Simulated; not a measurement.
# SrBi2O6, r2SCAN0: a self-consistent calculation at fixed positions

Program: an electronic-structure code (development build), plane waves with its own PAW datasets. The cell matches entry 1544910 of the Crystallography Open Database, at 1.013 times its volume per atom.

## Input

Lengths are in Å, energies in eV and positions fractional. Keys for the starting density, mixing and convergence are left out.

```yaml
crystal:
  lattice:
    - [2.782559, 4.819534, 0.0]
    - [-2.782559, 4.819534, 0.0]
    - [0.0, 0.0, 5.363631]
  atoms:
    - { symbol: Sr, position: [0.0, 0.0, 0.0] }
    - { symbol: Bi, position: [0.33333, 0.33334, 0.5] }
    - { symbol: Bi, position: [0.66667, 0.66666, 0.5] }
    - { symbol: O, position: [0.6278, 0.3722, 0.2764] }
    - { symbol: O, position: [0.0, 0.6278, 0.2764] }
    - { symbol: O, position: [0.3722, 0.0, 0.2764] }
    - { symbol: O, position: [0.0, 0.3722, 0.7236] }
    - { symbol: O, position: [0.3722, 0.6278, 0.7236] }
    - { symbol: O, position: [0.6278, 0.0, 0.7236] }
kpoints:
  mp_grid: { grid: [2, 2, 2], shift: [0, 0, 0] }
magnetization:
  spin_polarized: false
scf:
  occupations: { method: fermi_dirac, width: 0.016 }
hamiltonian:
  pseudopotentials: { kind: paw }
  xc: r2scan0
basis:
  ecutwfc: 500
```

## Result

The hybrid ran on the mesh above. Its free energy and density were then corrected to a 4×4×4 mesh, by adding the change that an r2SCAN run showed between the two meshes.

- Free energy: -31777.7410 eV per cell, -3530.8601 eV per atom (its zero depends on the PAW datasets)
- Valence electrons: 76
- k-points at the start of the run: 4
- Spin: not polarised

Electrons near each atom are the smooth valence density's integral over a sphere (radii in Å: Sr 1.40, Bi 1.40, O 0.95). The spheres may overlap, only waves up to 11 Å⁻¹ are summed, and the values aren't ionic charges.

| Atom | Electrons |
|---|---|
| Sr 1 | 7.99 |
| Bi 2 | 13.01 |
| Bi 3 | 13.01 |
| O 4 | 5.69 |
| O 5 | 5.69 |
| O 6 | 5.69 |
| O 7 | 5.69 |
| O 8 | 5.69 |
| O 9 | 5.69 |

Long-wave Fourier components of the smooth valence density, as its integral over the cell times exp(-iG·r), in electrons:

| h k l | d, Å | Re | Im |
|---|---|---|---|
| 0 0 1 | 5.364 | -21.3 | 0.00 |
| 0 1 0 | 4.819 | -8.32 | 0.00 |
| 1 0 0 | 4.819 | -8.32 | 0.00 |
| 1 1 0 | 4.819 | -8.32 | 0.00 |
| 0 1 1 | 3.585 | 15.2 | 0.00 |
| 0 1 -1 | 3.585 | 15.2 | 0.00 |
| 1 0 1 | 3.585 | 15.2 | 0.00 |
| 1 0 -1 | 3.585 | 15.2 | 0.00 |
| 1 1 1 | 3.585 | 15.2 | 0.00 |
| 1 1 -1 | 3.585 | 15.2 | 0.00 |
| 1 2 0 | 2.783 | 6.29 | 0.00 |
| 1 -1 0 | 2.783 | 6.29 | 0.00 |
| 2 1 0 | 2.783 | 6.29 | 0.00 |
| 0 0 2 | 2.682 | -5.66 | 0.00 |

This state isn't known to be the ground state.
